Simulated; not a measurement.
# Ge4Cu2Fe4, r2SCAN: a self-consistent calculation at fixed positions

Program: an electronic-structure code (development build), plane waves with its own PAW datasets. The cell is strained, with displaced atoms. It was generated, and needn't be a real material.

## Input

Lengths are in Å, energies in eV and positions fractional. Keys for the starting density, mixing and convergence are left out.

```yaml
crystal:
  lattice:
    - [5.230254, -0.032348, 0.055037]
    - [-0.025798, 3.92617, -0.125738]
    - [0.074927, -0.214642, 7.089871]
  atoms:
    - { symbol: Ge, position: [0.27894, 0.479324, 0.839115] }
    - { symbol: Ge, position: [0.764698, 0.536767, 0.189066] }
    - { symbol: Cu, position: [0.988629, 0.990042, 0.994966] }
    - { symbol: Cu, position: [0.494323, 0.967589, 0.00251] }
    - { symbol: Fe, position: [0.23972, 0.507107, 0.155997] }
    - { symbol: Fe, position: [0.754114, 0.511978, 0.834936] }
    - { symbol: Fe, position: [0.983302, 0.514234, 0.510782] }
    - { symbol: Fe, position: [0.489262, 0.45648, 0.507774] }
    - { symbol: Ge, position: [0.256076, 0.003865, 0.385509] }
    - { symbol: Ge, position: [0.766177, 0.010914, 0.607716] }
kpoints:
  mp_grid: { grid: [4, 5, 3], shift: [0.0, 0.0, 0.5] }
magnetization:
  spin_polarized: false
scf:
  occupations: { method: fermi_dirac }
  lower_state_search: "off"
hamiltonian:
  pseudopotentials: { kind: paw }
  xc: r2scan
basis:
  ecutwfc: 500
```

## Result

- Free energy: -48413.6801 eV per cell, -4841.3680 eV per atom (its zero depends on the PAW datasets)
- Energy extrapolated to zero smearing: -48413.4998 eV per cell
- Valence electrons: 158
- k-points at the start of the run: 31
- Spin: not polarised

Electrons near each atom are the smooth valence density's integral over a sphere (radii in Å: Ge 1.40, Cu 1.40, Fe 1.40). The spheres may overlap, only waves up to 11 Å⁻¹ are summed, and the values aren't ionic charges.

| Atom | Electrons |
|---|---|
| Ge 1 | 13.18 |
| Ge 2 | 12.99 |
| Cu 3 | 18.71 |
| Cu 4 | 18.73 |
| Fe 5 | 15.93 |
| Fe 6 | 15.85 |
| Fe 7 | 15.94 |
| Fe 8 | 15.88 |
| Ge 9 | 13.10 |
| Ge 10 | 13.18 |

Long-wave Fourier components of the smooth valence density, as its integral over the cell times exp(-iG·r), in electrons:

| h k l | d, Å | Re | Im |
|---|---|---|---|
| 0 0 1 | 7.078 | 13.9 | 1.04 |
| 1 0 0 | 5.229 | 0.91 | 1.24 |
| 1 0 1 | 4.248 | -18.0 | -3.66 |
| 1 0 -1 | 4.165 | 16.7 | -1.42 |
| 0 1 0 | 3.920 | -19.3 | 3.52 |
| 0 0 2 | 3.539 | 36.7 | -0.73 |
| 0 1 -1 | 3.523 | 13.0 | 9.38 |
| 0 1 1 | 3.343 | 19.6 | 6.78 |
| 1 -1 0 | 3.155 | 4.06 | -2.57 |
| 1 1 0 | 3.119 | -3.35 | 2.71 |
| 1 0 2 | 2.959 | 13.0 | -5.23 |
| 1 -1 1 | 2.950 | -7.62 | 12.3 |
| 1 0 -2 | 2.903 | -13.4 | 0.79 |
| 1 1 -1 | 2.894 | 8.29 | -7.26 |

This state isn't known to be the ground state.
